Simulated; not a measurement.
# Co6MgP4, r2SCAN: a self-consistent calculation at fixed positions

Program: an electronic-structure code (development build), plane waves with its own PAW datasets. The cell is a slab in vacuum. It was generated, and needn't be a real material.

## Input

Lengths are in Å, energies in eV and positions fractional. Keys for the starting density, mixing and convergence are left out.

```yaml
crystal:
  lattice:
    - [6.757537, 0.0, 0.0]
    - [-0.015089, 3.533828, 0.0]
    - [0.0, 0.0, 18.675885]
  atoms:
    - { symbol: Co, position: [0.274001, 0.000593, 0.206268], spin: 3.0 }
    - { symbol: Co, position: [0.549262, 0.014721, 0.026796], spin: -3.0 }
    - { symbol: Co, position: [0.900835, 0.046452, 0.203003], spin: 3.0 }
    - { symbol: Co, position: [0.787431, 0.518616, 0.101615], spin: -3.0 }
    - { symbol: Co, position: [0.577093, 0.525173, 0.218108], spin: 3.0 }
    - { symbol: Co, position: [0.367672, 0.474471, 0.102838], spin: -3.0 }
    - { symbol: Mg, position: [0.071664, 0.046431, 0.033723], spin: 0.0 }
    - { symbol: P, position: [0.862668, 0.480205, 0.292207], spin: 0.0 }
    - { symbol: P, position: [0.062389, 0.481445, 0.151887], spin: 0.0 }
    - { symbol: P, position: [0.318436, 0.468495, 0.293465], spin: 0.0 }
    - { symbol: P, position: [0.581934, 0.991953, 0.139805], spin: 0.0 }
kpoints:
  mp_grid: { grid: [3, 5, 1], shift: [0.5, 0.5, 0.0] }
magnetization:
  spin_polarized: true
scf:
  occupations: { method: cold, width: 0.2086 }
hamiltonian:
  pseudopotentials: { kind: paw }
  xc: r2scan
basis:
  ecutwfc: 500
```

## Result

- Free energy: -35749.3714 eV per cell, -3249.9429 eV per atom (its zero depends on the PAW datasets)
- Energy extrapolated to zero smearing: -35749.3913 eV per cell
- Valence electrons: 132
- k-points at the start of the run: 8
- Spin: collinear
- Total spin moment of the cell: about -3.8 μB

Electrons near each atom are the smooth valence density's integral over a sphere (radii in Å: Co 1.39, Mg 1.40, P 1.39). The spheres may overlap, only waves up to 11 Å⁻¹ are summed, and the values aren't ionic charges. The spin moments are the program's own, from other spheres that don't overlap.

| Atom | Electrons | Spin moment, μB |
|---|---|---|
| Co 1 | 16.80 | 1.23 |
| Co 2 | 16.33 | -1.88 |
| Co 3 | 17.08 | 0.15 |
| Co 4 | 16.98 | -0.99 |
| Co 5 | 16.99 | -1.04 |
| Co 6 | 16.84 | -1.39 |
| Mg 7 | 8.73 | 0.03 |
| P 8 | 4.21 | 0.06 |
| P 9 | 5.26 | 0.01 |
| P 10 | 4.29 | -0.07 |
| P 11 | 5.35 | 0.01 |

Long-wave Fourier components of the smooth valence density, as its integral over the cell times exp(-iG·r), in electrons:

| h k l | d, Å | Re | Im |
|---|---|---|---|
| 0 0 1 | 18.676 | 69.3 | -91.0 |
| 0 0 2 | 9.338 | -19.4 | -68.9 |
| 1 0 0 | 6.758 | -16.3 | 5.42 |
| 1 0 1 | 6.354 | -9.64 | 11.9 |
| 1 0 -1 | 6.354 | -15.2 | -3.03 |
| 0 0 3 | 6.225 | -24.2 | -6.54 |
| 1 0 2 | 5.474 | -1.64 | 9.68 |
| 1 0 -2 | 5.474 | -9.69 | -6.32 |
| 0 0 4 | 4.669 | 12.2 | 3.35 |
| 1 0 3 | 4.579 | -1.23 | 4.41 |
| 1 0 -3 | 4.579 | -6.98 | -5.08 |
| 1 0 4 | 3.841 | -3.15 | 5.50 |
| 1 0 -4 | 3.841 | -7.28 | -6.82 |
| 0 0 5 | 3.735 | 18.7 | -23.0 |

This state isn't known to be the ground state.
